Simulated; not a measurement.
# LaBAl2Ru2, a composed functional: a self-consistent calculation at fixed positions

Program: an electronic-structure code (development build), plane waves with its own PAW datasets. The cell is strained, with displaced atoms. It was generated, and needn't be a real material.

## Input

Lengths are in Å, energies in eV and positions fractional. Keys for the starting density, mixing and convergence are left out.

```yaml
crystal:
  lattice:
    - [4.32328, 0.018686, 0.03776]
    - [0.018686, 4.322741, 0.03222]
    - [0.05077, 0.043321, 5.574602]
  atoms:
    - { symbol: La, position: [0.038816, 0.000835, 0.50858] }
    - { symbol: B, position: [0.011672, 0.933714, 0.043278] }
    - { symbol: Al, position: [0.521448, 0.490529, 0.268158] }
    - { symbol: Al, position: [0.56237, 0.526629, 0.774121] }
    - { symbol: Ru, position: [0.986478, 0.496094, 0.974703] }
    - { symbol: Ru, position: [0.498978, 0.986329, 0.051155] }
kpoints:
  mp_grid: { grid: [3, 3, 2], shift: [0, 0, 0] }
magnetization:
  spin_polarized: false
scf:
  occupations: { method: fermi_dirac }
hamiltonian:
  pseudopotentials: { kind: paw }
  xc: { exchange: pbesol, correlation: pbesol, exx: { coeff: 0.44 } }
basis:
  ecutwfc: 420
```

## Result

The hybrid ran on the mesh above. Its free energy and density were then corrected to a 4×4×3 mesh, by adding the change that a PBEsol run showed between the two meshes.

- Free energy: -19132.5747 eV per cell, -3188.7624 eV per atom (its zero depends on the PAW datasets)
- Valence electrons: 52
- k-points at the start of the run: 10
- Spin: not polarised

Electrons near each atom are the smooth valence density's integral over a sphere (radii in Å: La 1.40, B 1.15, Al 1.40, Ru 1.40). The spheres may overlap, only waves up to 11 Å⁻¹ are summed, and the values aren't ionic charges.

| Atom | Electrons |
|---|---|
| La 1 | 8.12 |
| B 2 | 3.03 |
| Al 3 | 2.35 |
| Al 4 | 2.61 |
| Ru 5 | 15.56 |
| Ru 6 | 15.42 |

Long-wave Fourier components of the smooth valence density, as its integral over the cell times exp(-iG·r), in electrons:

| h k l | d, Å | Re | Im |
|---|---|---|---|
| 0 0 1 | 5.574 | 21.2 | -2.39 |
| 1 0 0 | 4.323 | 5.53 | 0.04 |
| 0 1 0 | 4.322 | 5.46 | 1.73 |
| 1 0 1 | 3.446 | -3.18 | 7.10 |
| 0 1 1 | 3.441 | -3.63 | -4.02 |
| 0 1 -1 | 3.391 | -4.21 | 6.63 |
| 1 0 -1 | 3.387 | -2.37 | -3.12 |
| 1 1 0 | 3.069 | -13.5 | -2.95 |
| 1 -1 0 | 3.044 | -13.5 | -1.79 |
| 0 0 2 | 2.787 | 19.2 | -3.31 |
| 1 1 1 | 2.716 | -18.8 | 0.62 |
| 1 -1 1 | 2.673 | -18.5 | 1.54 |
| 1 -1 -1 | 2.669 | -19.0 | -0.97 |
| 1 1 -1 | 2.663 | -18.7 | -1.79 |

This state isn't known to be the ground state.
